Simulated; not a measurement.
# N2Cu6, r2SCAN: a self-consistent calculation at fixed positions

Program: an electronic-structure code (development build), plane waves with its own PAW datasets. The cell is strained, with displaced atoms. It was generated, and needn't be a real material.

## Input

Lengths are in Å, energies in eV and positions fractional. Keys for the starting density, mixing and convergence are left out.

```yaml
crystal:
  lattice:
    - [3.910884, -0.034228, -3.884452]
    - [0.030937, 3.802606, 0.065165]
    - [3.951765, 0.096102, 3.925333]
  atoms:
    - { symbol: "N", position: [0.957404, 0.022371, 0.98717] }
    - { symbol: "N", position: [0.512774, 0.940213, 0.499415] }
    - { symbol: Cu, position: [0.247352, 0.992599, 0.278672] }
    - { symbol: Cu, position: [0.728852, 0.037911, 0.729935] }
    - { symbol: Cu, position: [0.004343, 0.534945, 0.964771] }
    - { symbol: Cu, position: [0.466993, 0.52651, 0.483443] }
    - { symbol: Cu, position: [0.250282, 0.014209, 0.767993] }
    - { symbol: Cu, position: [0.751868, 0.9748, 0.249252] }
kpoints:
  mp_grid: { grid: [3, 5, 3], shift: [0.5, 0.5, 0.0] }
magnetization:
  spin_polarized: false
scf:
  occupations: { method: fermi_dirac, width: 0.1118 }
  lower_state_search: "off"
hamiltonian:
  pseudopotentials: { kind: paw }
  xc: r2scan
basis:
  ecutwfc: 500
```

## Result

- Free energy: -40553.2158 eV per cell, -5069.1520 eV per atom (its zero depends on the PAW datasets)
- Energy extrapolated to zero smearing: -40553.2131 eV per cell
- Valence electrons: 124
- k-points at the start of the run: 23
- Spin: not polarised

Electrons near each atom are the smooth valence density's integral over a sphere (radii in Å: N 1.02, Cu 1.40). The spheres may overlap, only waves up to 11 Å⁻¹ are summed, and the values aren't ionic charges.

| Atom | Electrons |
|---|---|
| N 1 | 5.02 |
| N 2 | 5.36 |
| Cu 3 | 18.62 |
| Cu 4 | 19.10 |
| Cu 5 | 18.91 |
| Cu 6 | 19.51 |
| Cu 7 | 18.61 |
| Cu 8 | 19.01 |

Long-wave Fourier components of the smooth valence density, as the integral over the cell of the density times exp(-iG·r), in electrons:

| h k l | d, Å | Re | Im |
|---|---|---|---|
| 0 0 1 | 5.567 | -3.58 | 2.40 |
| 1 0 0 | 5.512 | -1.60 | -2.67 |
| 1 0 1 | 3.931 | 39.4 | 5.63 |
| 1 0 -1 | 3.903 | 39.1 | -0.16 |
| 0 1 0 | 3.801 | 39.2 | 5.12 |
| 0 1 1 | 3.192 | 5.30 | -2.58 |
| 1 -1 0 | 3.148 | -2.74 | 4.42 |
| 1 1 0 | 3.110 | -0.46 | 3.50 |
| 0 1 -1 | 3.089 | -9.46 | 0.73 |
| 0 0 2 | 2.784 | -21.8 | 14.0 |
| 1 -1 -1 | 2.770 | -21.8 | 1.40 |
| 2 0 0 | 2.756 | -22.9 | 2.21 |
| 1 1 1 | 2.754 | -22.1 | 0.58 |
| 1 -1 1 | 2.711 | -17.7 | -18.2 |

This state isn't known to be the ground state.
